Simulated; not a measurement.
# Tb4Ge4, PBE: a self-consistent calculation at fixed positions

Program: an electronic-structure code (development build), plane waves with its own PAW datasets. The cell matches entry 1539236 of the Crystallography Open Database, at 0.979 times its volume per atom.

## Input

Lengths are in Å, energies in eV and positions fractional. Keys for the starting density, mixing and convergence are left out.

```yaml
crystal:
  lattice:
    - [4.24973553, 0.0, 0.0]
    - [0.0, 10.59574247, 0.0]
    - [0.0, 0.0, -7.78307288]
  atoms:
    - { symbol: Tb, position: [0.0, 0.1413, 0.75], spin: 6.0 }
    - { symbol: Tb, position: [0.5, 0.6413, 0.75], spin: -6.0 }
    - { symbol: Tb, position: [0.0, 0.8587, 0.25], spin: 6.0 }
    - { symbol: Tb, position: [0.5, 0.3587, 0.25], spin: -6.0 }
    - { symbol: Ge, position: [0.0, 0.422, 0.75], spin: 0.0 }
    - { symbol: Ge, position: [0.5, 0.922, 0.75], spin: 0.0 }
    - { symbol: Ge, position: [0.0, 0.578, 0.25], spin: 0.0 }
    - { symbol: Ge, position: [0.5, 0.078, 0.25], spin: 0.0 }
kpoints:
  mp_grid: { grid: [4, 2, 3], shift: [0.0, 0.0, 0.0] }
magnetization:
  spin_polarized: true
scf:
  occupations: { method: gaussian, width: 0.0709 }
hamiltonian:
  pseudopotentials: { kind: paw }
  xc: pbe
basis:
  ecutwfc: 420
```

## Result

- Free energy: -56952.1828 eV per cell, -7119.0229 eV per atom (its zero depends on the PAW datasets)
- Energy extrapolated to zero smearing: -56952.1554 eV per cell
- Valence electrons: 132
- k-points at the start of the run: 14 (the crystal's symmetry wasn't imposed)
- Spin: collinear
- Total spin moment of the cell: about 0.0 μB

Electrons near each atom are the smooth valence density's integral over a sphere (radii in Å: Tb 1.40, Ge 1.40). The spheres may overlap, only waves up to 11 Å⁻¹ are summed, and the values aren't ionic charges. The spin moments are the program's own, from other spheres that don't overlap.

| Atom | Electrons | Spin moment, μB |
|---|---|---|
| Tb 1 | 16.59 | 5.67 |
| Tb 2 | 16.59 | -5.67 |
| Tb 3 | 16.59 | 5.67 |
| Tb 4 | 16.59 | -5.67 |
| Ge 5 | 12.64 | 0.01 |
| Ge 6 | 12.64 | -0.01 |
| Ge 7 | 12.64 | 0.01 |
| Ge 8 | 12.64 | -0.01 |

Long-wave Fourier components of the smooth valence density, as its integral over the cell times exp(-iG·r), in electrons:

| h k l | d, Å | Re | Im |
|---|---|---|---|
| 0 2 0 | 5.298 | 14.8 | 0.00 |
| 0 2 1 | 4.380 | 17.8 | 0.00 |
| 0 2 -1 | 4.380 | -17.8 | 0.00 |
| 1 1 0 | 3.944 | -4.76 | 0.00 |
| 1 -1 0 | 3.944 | -4.76 | 0.00 |
| 0 0 2 | 3.892 | -98.9 | 0.00 |
| 1 1 1 | 3.518 | 59.5 | 0.00 |
| 1 1 -1 | 3.518 | -59.5 | 0.00 |
| 1 -1 1 | 3.518 | -59.5 | 0.00 |
| 1 -1 -1 | 3.518 | 59.5 | 0.00 |
| 0 2 2 | 3.136 | -12.2 | 0.00 |
| 0 2 -2 | 3.136 | -12.2 | 0.00 |
| 1 1 2 | 2.770 | 4.83 | 0.00 |
| 1 1 -2 | 2.770 | 4.83 | 0.00 |

This state isn't known to be the ground state. An open f shell has many self-consistent states, and a run often ends in a higher one.
